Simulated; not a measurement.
# Ce4Co2InSb4, PBE: a self-consistent calculation at fixed positions

Program: an electronic-structure code (development build), plane waves with its own PAW datasets. The cell is a known structure type with other elements put in, then strained and with its atoms displaced. It was generated, and needn't be a real material.

## Input

Lengths are in Å, energies in eV and positions fractional. Keys for the starting density, mixing and convergence are left out.

```yaml
crystal:
  lattice:
    - [-6.0e-06, 4.491977, 1.7e-05]
    - [8.253912, -2.246, -7.7e-05]
    - [2.265579, -3.0e-05, -7.171895]
  atoms:
    - { symbol: Ce, position: [0.358362, 0.692521, 0.93181] }
    - { symbol: Ce, position: [0.671443, 0.305066, 0.070886] }
    - { symbol: Ce, position: [0.58316, 0.187246, 0.617557] }
    - { symbol: Ce, position: [0.43162, 0.824084, 0.389864] }
    - { symbol: Co, position: [0.182704, 0.432568, 0.37728] }
    - { symbol: Co, position: [0.771397, 0.56235, 0.615886] }
    - { symbol: In, position: [0.994518, 0.995687, 0.995784] }
    - { symbol: Sb, position: [0.06991, 0.132344, 0.338898] }
    - { symbol: Sb, position: [0.900897, 0.857215, 0.657986] }
    - { symbol: Sb, position: [0.201142, 0.41972, 0.712725] }
    - { symbol: Sb, position: [0.789793, 0.581911, 0.272472] }
kpoints:
  mp_grid: { grid: [4, 3, 3], shift: [0.5, 0.0, 0.0] }
magnetization:
  spin_polarized: false
scf:
  occupations: { method: fermi_dirac }
  lower_state_search: "off"
hamiltonian:
  pseudopotentials: { kind: paw }
  xc: pbe
basis:
  ecutwfc: 420
```

## Result

- Free energy: -68096.9569 eV per cell, -6190.6324 eV per atom (its zero depends on the PAW datasets)
- Energy extrapolated to zero smearing: -68096.4670 eV per cell
- Valence electrons: 155
- k-points at the start of the run: 18
- Spin: not polarised

Electrons near each atom are the smooth valence density's integral over a sphere (radii in Å: Ce 1.40, Co 1.39, In 1.40, Sb 1.40). The spheres may overlap, only waves up to 11 Å⁻¹ are summed, and the values aren't ionic charges.

| Atom | Electrons |
|---|---|
| Ce 1 | 9.37 |
| Ce 2 | 9.35 |
| Ce 3 | 9.38 |
| Ce 4 | 9.39 |
| Co 5 | 16.78 |
| Co 6 | 16.79 |
| In 7 | 11.43 |
| Sb 8 | 13.37 |
| Sb 9 | 13.40 |
| Sb 10 | 13.38 |
| Sb 11 | 13.35 |

Long-wave Fourier components of the smooth valence density, as its integral over the cell times exp(-iG·r), in electrons:

| h k l | d, Å | Re | Im |
|---|---|---|---|
| 0 1 0 | 7.870 | -22.7 | 0.20 |
| 0 0 1 | 7.172 | -28.4 | -0.38 |
| 0 1 1 | 6.336 | 6.74 | 0.37 |
| 0 1 -1 | 4.649 | 24.8 | 0.60 |
| 1 -1 0 | 4.319 | 20.0 | 3.02 |
| 1 0 0 | 4.319 | 22.4 | 4.86 |
| 0 2 1 | 3.995 | -19.6 | -2.55 |
| 0 2 0 | 3.935 | 17.8 | 1.27 |
| 1 -1 -1 | 3.843 | -9.65 | -3.32 |
| 1 0 1 | 3.843 | -11.7 | -4.09 |
| 0 1 2 | 3.712 | 17.9 | 3.88 |
| 0 0 2 | 3.586 | -7.49 | -1.60 |
| 1 0 -1 | 3.572 | 1.51 | 2.50 |
| 1 -1 1 | 3.572 | 1.08 | 1.47 |

This state isn't known to be the ground state.
